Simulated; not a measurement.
# Ta3Ga9, revPBE: a self-consistent calculation at fixed positions

Program: an electronic-structure code (development build), plane waves with its own PAW datasets. The cell is a slab in vacuum. It was generated, and needn't be a real material.

## Input

Lengths are in Å, energies in eV and positions fractional. Keys for the starting density, mixing and convergence are left out.

```yaml
crystal:
  lattice:
    - [5.086694, 0.0, 0.0]
    - [1.484527, -3.531327, 0.0]
    - [0.0, 0.0, 21.966665]
  atoms:
    - { symbol: Ta, position: [0.061556, 0.977484, 0.022096] }
    - { symbol: Ta, position: [0.42008, 0.751763, 0.182775] }
    - { symbol: Ta, position: [0.794204, 0.631265, 0.338373] }
    - { symbol: Ga, position: [0.205425, 0.4195, 0.100357] }
    - { symbol: Ga, position: [0.602197, 0.198203, 0.258602] }
    - { symbol: Ga, position: [0.96628, 0.039699, 0.420102] }
    - { symbol: Ga, position: [0.620182, 0.689239, 0.06143] }
    - { symbol: Ga, position: [0.028286, 0.466214, 0.224669] }
    - { symbol: Ga, position: [0.352905, 0.322613, 0.38205] }
    - { symbol: Ga, position: [0.819858, 0.07451, 0.141466] }
    - { symbol: Ga, position: [0.201396, 0.882213, 0.305458] }
    - { symbol: Ga, position: [0.56393, 0.745539, 0.463702] }
kpoints:
  mp_grid: { grid: [4, 5, 1], shift: [0.5, 0.0, 0.0] }
magnetization:
  spin_polarized: false
scf:
  occupations: { method: fermi_dirac }
  lower_state_search: "off"
hamiltonian:
  pseudopotentials: { kind: paw }
  xc: revpbe
basis:
  ecutwfc: 420
```

## Result

- Free energy: -63903.2366 eV per cell, -5325.2697 eV per atom (its zero depends on the PAW datasets)
- Energy extrapolated to zero smearing: -63903.1104 eV per cell
- Valence electrons: 156
- k-points at the start of the run: 10
- Spin: not polarised

Electrons near each atom are the smooth valence density's integral over a sphere (radii in Å: Ta 1.40, Ga 1.40). The spheres may overlap, only waves up to 11 Å⁻¹ are summed, and the values aren't ionic charges.

| Atom | Electrons |
|---|---|
| Ta 1 | 10.94 |
| Ta 2 | 11.23 |
| Ta 3 | 11.22 |
| Ga 4 | 12.28 |
| Ga 5 | 12.33 |
| Ga 6 | 12.02 |
| Ga 7 | 12.06 |
| Ga 8 | 12.23 |
| Ga 9 | 12.16 |
| Ga 10 | 12.22 |
| Ga 11 | 12.32 |
| Ga 12 | 11.76 |

Long-wave Fourier components of the smooth valence density, as its integral over the cell times exp(-iG·r), in electrons:

| h k l | d, Å | Re | Im |
|---|---|---|---|
| 0 0 1 | 21.967 | 5.22 | -102 |
| 0 0 2 | 10.983 | -6.49 | -0.52 |
| 0 0 3 | 7.322 | 5.24 | -30.9 |
| 0 0 4 | 5.492 | -4.95 | -2.61 |
| 1 0 0 | 4.689 | 2.01 | -0.09 |
| 1 0 1 | 4.586 | 6.40 | -3.99 |
| 1 0 -1 | 4.586 | 9.58 | -0.62 |
| 0 0 5 | 4.393 | 1.80 | -18.6 |
| 1 0 2 | 4.313 | 1.51 | 3.22 |
| 1 0 -2 | 4.313 | -3.91 | 3.37 |
| 1 0 3 | 3.949 | 9.00 | -8.37 |
| 1 0 -3 | 3.949 | 7.69 | -7.78 |
| 0 0 6 | 3.661 | -9.97 | -0.45 |
| 1 0 4 | 3.566 | -8.59 | 4.81 |

This state isn't known to be the ground state.
